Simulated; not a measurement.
# PbTiO3, a composed functional: a self-consistent calculation at fixed positions

Program: an electronic-structure code (development build), plane waves with its own PAW datasets. The cell matches entry 9011193 of the Crystallography Open Database, at 0.985 times its volume per atom.

## Input

Lengths are in Å, energies in eV and positions fractional. Keys for the starting density, mixing and convergence are left out.

```yaml
crystal:
  lattice:
    - [3.95024622, 0.0, 0.0]
    - [0.0, 3.95024622, 0.0]
    - [0.0, 0.0, 3.95024622]
  atoms:
    - { symbol: Pb, position: [0.0, 0.0, 0.0] }
    - { symbol: Ti, position: [0.5, 0.5, 0.5], spin: 1.0 }
    - { symbol: O, position: [0.5, 0.5, 0.0] }
    - { symbol: O, position: [0.5, 0.0, 0.5] }
    - { symbol: O, position: [0.0, 0.5, 0.5] }
kpoints:
  mp_grid: { grid: [3, 3, 3], shift: [0, 0, 0] }
magnetization:
  spin_polarized: true
scf:
  occupations: { method: fermi_dirac }
hamiltonian:
  pseudopotentials: { kind: paw }
  xc:
    exchange: hjs_pbesol
    correlation: pbesol
    exx: { coeff: 0.323, omega: 0.189 }
basis:
  ecutwfc: 420
```

## Result

The hybrid ran on the mesh above. Its free energy and density were then corrected to a 5×5×5 mesh, by adding the change that a PBEsol run showed between the two meshes.

- Free energy: -15986.5279 eV per cell, -3197.3056 eV per atom (its zero depends on the PAW datasets)
- Valence electrons: 44
- k-points at the start of the run: 4
- Spin: collinear, with every site's spin moment under 0.01 μB

Electrons near each atom are the smooth valence density's integral over a sphere (radii in Å: Pb 1.40, Ti 1.40, O 0.95). The spheres may overlap, only waves up to 11 Å⁻¹ are summed, and the values aren't ionic charges.

| Atom | Electrons |
|---|---|
| Pb 1 | 11.73 |
| Ti 2 | 11.74 |
| O 3 | 5.73 |
| O 4 | 5.73 |
| O 5 | 5.73 |

Long-wave Fourier components of the smooth valence density, as its integral over the cell times exp(-iG·r), in electrons:

| h k l | d, Å | Re | Im |
|---|---|---|---|
| 0 0 1 | 3.950 | -4.30 | 0.00 |
| 0 1 0 | 3.950 | -4.30 | 0.00 |
| 1 0 0 | 3.950 | -4.30 | 0.00 |
| 0 1 1 | 2.793 | 9.23 | 0.00 |
| 0 1 -1 | 2.793 | 9.23 | 0.00 |
| 1 0 1 | 2.793 | 9.23 | 0.00 |
| 1 0 -1 | 2.793 | 9.23 | 0.00 |
| 1 1 0 | 2.793 | 9.23 | 0.00 |
| 1 -1 0 | 2.793 | 9.23 | 0.00 |
| 1 1 1 | 2.281 | 10.6 | 0.00 |
| 1 1 -1 | 2.281 | 10.6 | 0.00 |
| 1 -1 1 | 2.281 | 10.6 | 0.00 |
| 1 -1 -1 | 2.281 | 10.6 | 0.00 |
| 0 0 2 | 1.975 | 17.8 | 0.00 |

This state isn't known to be the ground state.
